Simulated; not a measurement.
# KNbO3, a composed functional: a self-consistent calculation at fixed positions

Program: an electronic-structure code (development build), plane waves with its own PAW datasets. The cell matches entry 4119149 of the Crystallography Open Database, at 0.965 times its volume per atom.

## Input

Lengths are in Å, energies in eV and positions fractional. Keys for the starting density, mixing and convergence are left out.

```yaml
crystal:
  lattice:
    - [4.00153856, 0.0, 0.0]
    - [0.0, 3.94464418, 0.0]
    - [-0.00701546, 0.0, 3.97287399]
  atoms:
    - { symbol: K, position: [0.9, 0.0, 0.8983] }
    - { symbol: Nb, position: [0.416, 0.5, 0.3803] }
    - { symbol: O, position: [0.3733, 0.0, 0.393] }
    - { symbol: O, position: [0.3821, 0.5, 0.896] }
    - { symbol: O, position: [0.8769, 0.5, 0.397] }
kpoints:
  mp_grid: { grid: [5, 5, 5], shift: [0.5, 0.5, 0.5] }
magnetization:
  spin_polarized: false
scf:
  occupations: { method: fermi_dirac, width: 0.0284 }
  lower_state_search: "off"
hamiltonian:
  pseudopotentials: { kind: paw }
  xc: { exchange: { b88: 0.67, rpbe: 0.33 }, correlation: lda }
basis:
  ecutwfc: 420
```

## Result

- Free energy: -7908.0065 eV per cell, -1581.6013 eV per atom (its zero depends on the PAW datasets)
- Energy extrapolated to zero smearing: -7908.0065 eV per cell
- Valence electrons: 40
- k-points at the start of the run: 39
- Spin: not polarised

Electrons near each atom are the smooth valence density's integral over a sphere (radii in Å: K 1.40, Nb 1.40, O 0.95). The spheres may overlap, only waves up to 11 Å⁻¹ are summed, and the values aren't ionic charges.

| Atom | Electrons |
|---|---|
| K 1 | 7.95 |
| Nb 2 | 12.13 |
| O 3 | 5.82 |
| O 4 | 5.81 |
| O 5 | 5.83 |

Long-wave Fourier components of the smooth valence density, as the integral over the cell of the density times exp(-iG·r), in electrons:

| h k l | d, Å | Re | Im |
|---|---|---|---|
| 1 0 0 | 4.002 | -6.03 | -4.16 |
| 0 0 1 | 3.973 | -5.21 | -5.25 |
| 0 1 0 | 3.945 | -7.33 | 0.00 |
| 1 0 -1 | 2.822 | 6.47 | -1.88 |
| 1 0 1 | 2.817 | 2.25 | 6.20 |
| 1 1 0 | 2.809 | 6.25 | 2.65 |
| 1 -1 0 | 2.809 | 6.25 | 2.65 |
| 0 1 1 | 2.799 | 4.88 | 4.30 |
| 0 1 -1 | 2.799 | 4.88 | -4.30 |
| 1 1 -1 | 2.295 | 9.97 | 2.29 |
| 1 -1 -1 | 2.295 | 9.97 | 2.29 |
| 1 1 1 | 2.292 | 1.29 | 9.83 |
| 1 -1 1 | 2.292 | 1.29 | 9.83 |
| 2 0 0 | 2.001 | 3.01 | 15.4 |

This state isn't known to be the ground state.
